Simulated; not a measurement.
# ZrRb2Cl6, a composed functional: a self-consistent calculation at fixed positions

Program: an electronic-structure code (development build), plane waves with its own PAW datasets. The cell is strained, with displaced atoms. It was generated, and needn't be a real material.

## Input

Lengths are in Å, energies in eV and positions fractional. Keys for the starting density, mixing and convergence are left out.

```yaml
crystal:
  lattice:
    - [-0.077695, 5.237131, 5.200633]
    - [5.010095, 0.037289, 5.085649]
    - [5.054332, 5.166384, -0.006949]
  atoms:
    - { symbol: Zr, position: [0.996536, 0.979121, 0.016599] }
    - { symbol: Rb, position: [0.266811, 0.248723, 0.227948] }
    - { symbol: Rb, position: [0.76373, 0.756471, 0.723829] }
    - { symbol: Cl, position: [0.764521, 0.212142, 0.239486] }
    - { symbol: Cl, position: [0.276116, 0.72735, 0.236708] }
    - { symbol: Cl, position: [0.232853, 0.773382, 0.769109] }
    - { symbol: Cl, position: [0.746159, 0.248723, 0.766956] }
    - { symbol: Cl, position: [0.239422, 0.233179, 0.770055] }
    - { symbol: Cl, position: [0.792787, 0.763055, 0.205705] }
kpoints:
  mp_grid: { grid: [3, 3, 3], shift: [0.5, 0.0, 0.5] }
magnetization:
  spin_polarized: false
scf:
  occupations: { method: fermi_dirac }
  lower_state_search: "off"
hamiltonian:
  pseudopotentials: { kind: paw }
  xc: { exchange: slater, correlation: none }
basis:
  ecutwfc: 420
```

## Result

- Free energy: -16197.5899 eV per cell, -1799.7322 eV per atom (its zero depends on the PAW datasets)
- Energy extrapolated to zero smearing: -16197.5899 eV per cell
- Valence electrons: 72
- k-points at the start of the run: 14
- Spin: not polarised

Electrons near each atom are the smooth valence density's integral over a sphere (radii in Å: Zr 1.40, Rb 1.40, Cl 1.28). The spheres may overlap, only waves up to 11 Å⁻¹ are summed, and the values aren't ionic charges.

| Atom | Electrons |
|---|---|
| Zr 1 | 10.36 |
| Rb 2 | 7.39 |
| Rb 3 | 7.39 |
| Cl 4 | 6.23 |
| Cl 5 | 6.13 |
| Cl 6 | 6.24 |
| Cl 7 | 6.14 |
| Cl 8 | 6.15 |
| Cl 9 | 6.33 |

Long-wave Fourier components of the smooth valence density, as the integral over the cell of the density times exp(-iG·r), in electrons:

| h k l | d, Å | Re | Im |
|---|---|---|---|
| 1 0 0 | 6.028 | 11.4 | -0.01 |
| 0 0 1 | 5.920 | 13.8 | -0.74 |
| 1 1 1 | 5.907 | 13.1 | 0.41 |
| 0 1 0 | 5.851 | 12.2 | 1.17 |
| 1 0 1 | 5.182 | 6.93 | -1.05 |
| 1 1 0 | 5.145 | 7.39 | 4.46 |
| 0 1 1 | 5.070 | 7.32 | -0.06 |
| 2 1 1 | 3.690 | 8.78 | 1.93 |
| 1 0 -1 | 3.655 | 8.90 | -0.98 |
| 1 -1 0 | 3.635 | 8.86 | -0.99 |
| 0 1 -1 | 3.614 | 8.45 | 0.37 |
| 1 1 2 | 3.613 | 8.61 | 2.23 |
| 1 2 1 | 3.569 | 8.90 | 1.52 |
| 2 0 1 | 3.147 | 8.87 | -0.59 |

This state isn't known to be the ground state.
